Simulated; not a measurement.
# Se4Y4F4, a composed functional: a self-consistent calculation at fixed positions

Program: an electronic-structure code (development build), plane waves with its own PAW datasets. The cell is strained, with displaced atoms. It was generated, and needn't be a real material.

## Input

Lengths are in Å, energies in eV and positions fractional. Keys for the starting density, mixing and convergence are left out.

```yaml
crystal:
  lattice:
    - [10.040989, 0.128945, -0.018013]
    - [0.082139, 6.464745, -0.103355]
    - [-0.007415, -0.066786, 4.041607]
  atoms:
    - { symbol: Se, position: [0.398094, 0.245867, 0.252587] }
    - { symbol: Se, position: [0.570479, 0.750185, 0.765008] }
    - { symbol: Se, position: [0.906777, 0.270486, 0.278178] }
    - { symbol: Se, position: [0.105329, 0.716474, 0.771909] }
    - { symbol: "Y", position: [0.152384, 0.031913, 0.267969] }
    - { symbol: "Y", position: [0.847838, 0.984645, 0.767106] }
    - { symbol: "Y", position: [0.645083, 0.43791, 0.24188] }
    - { symbol: "Y", position: [0.33993, 0.51008, 0.735968] }
    - { symbol: F, position: [0.460738, 0.079299, 0.733904] }
    - { symbol: F, position: [0.536755, 0.883095, 0.241284] }
    - { symbol: F, position: [0.981003, 0.395998, 0.757948] }
    - { symbol: F, position: [0.026809, 0.584477, 0.23021] }
kpoints:
  mp_grid: { grid: [2, 3, 5], shift: [0.0, 0.0, 0.5] }
magnetization:
  spin_polarized: false
scf:
  occupations: { method: fermi_dirac }
  lower_state_search: "off"
hamiltonian:
  pseudopotentials: { kind: paw }
  xc: { exchange: { pbe: 0.17, slater: 0.83 }, correlation: pbe }
basis:
  ecutwfc: 420
```

## Result

- Free energy: -39528.1890 eV per cell, -3294.0157 eV per atom (its zero depends on the PAW datasets)
- Energy extrapolated to zero smearing: -39528.1204 eV per cell
- Valence electrons: 136
- k-points at the start of the run: 16
- Spin: not polarised

Electrons near each atom are the smooth valence density's integral over a sphere (radii in Å: Se 1.40, Y 1.40, F 0.96). The spheres may overlap, only waves up to 11 Å⁻¹ are summed, and the values aren't ionic charges.

| Atom | Electrons |
|---|---|
| Se 1 | 15.15 |
| Se 2 | 14.99 |
| Se 3 | 15.06 |
| Se 4 | 15.01 |
| Y 5 | 8.77 |
| Y 6 | 8.74 |
| Y 7 | 8.79 |
| Y 8 | 8.96 |
| F 9 | 6.60 |
| F 10 | 6.61 |
| F 11 | 6.61 |
| F 12 | 6.61 |

Long-wave Fourier components of the smooth valence density, as its integral over the cell times exp(-iG·r), in electrons:

| h k l | d, Å | Re | Im |
|---|---|---|---|
| 1 0 0 | 10.039 | -1.04 | -4.59 |
| 0 1 0 | 6.461 | -4.39 | -3.38 |
| 1 1 0 | 5.497 | -4.41 | -1.24 |
| 1 -1 0 | 5.371 | -8.61 | 4.56 |
| 2 0 0 | 5.019 | 34.6 | 1.04 |
| 0 0 1 | 4.040 | 0.98 | 0.03 |
| 2 1 0 | 4.013 | 44.1 | 6.22 |
| 2 -1 0 | 3.916 | -47.9 | -1.07 |
| 1 0 -1 | 3.752 | -2.73 | 1.50 |
| 1 0 1 | 3.744 | 2.86 | -0.70 |
| 0 1 -1 | 3.477 | 37.1 | 6.19 |
| 0 1 1 | 3.377 | -38.4 | 5.07 |
| 3 0 0 | 3.346 | -3.96 | 1.76 |
| 1 1 -1 | 3.302 | 14.0 | 1.67 |

This state isn't known to be the ground state.
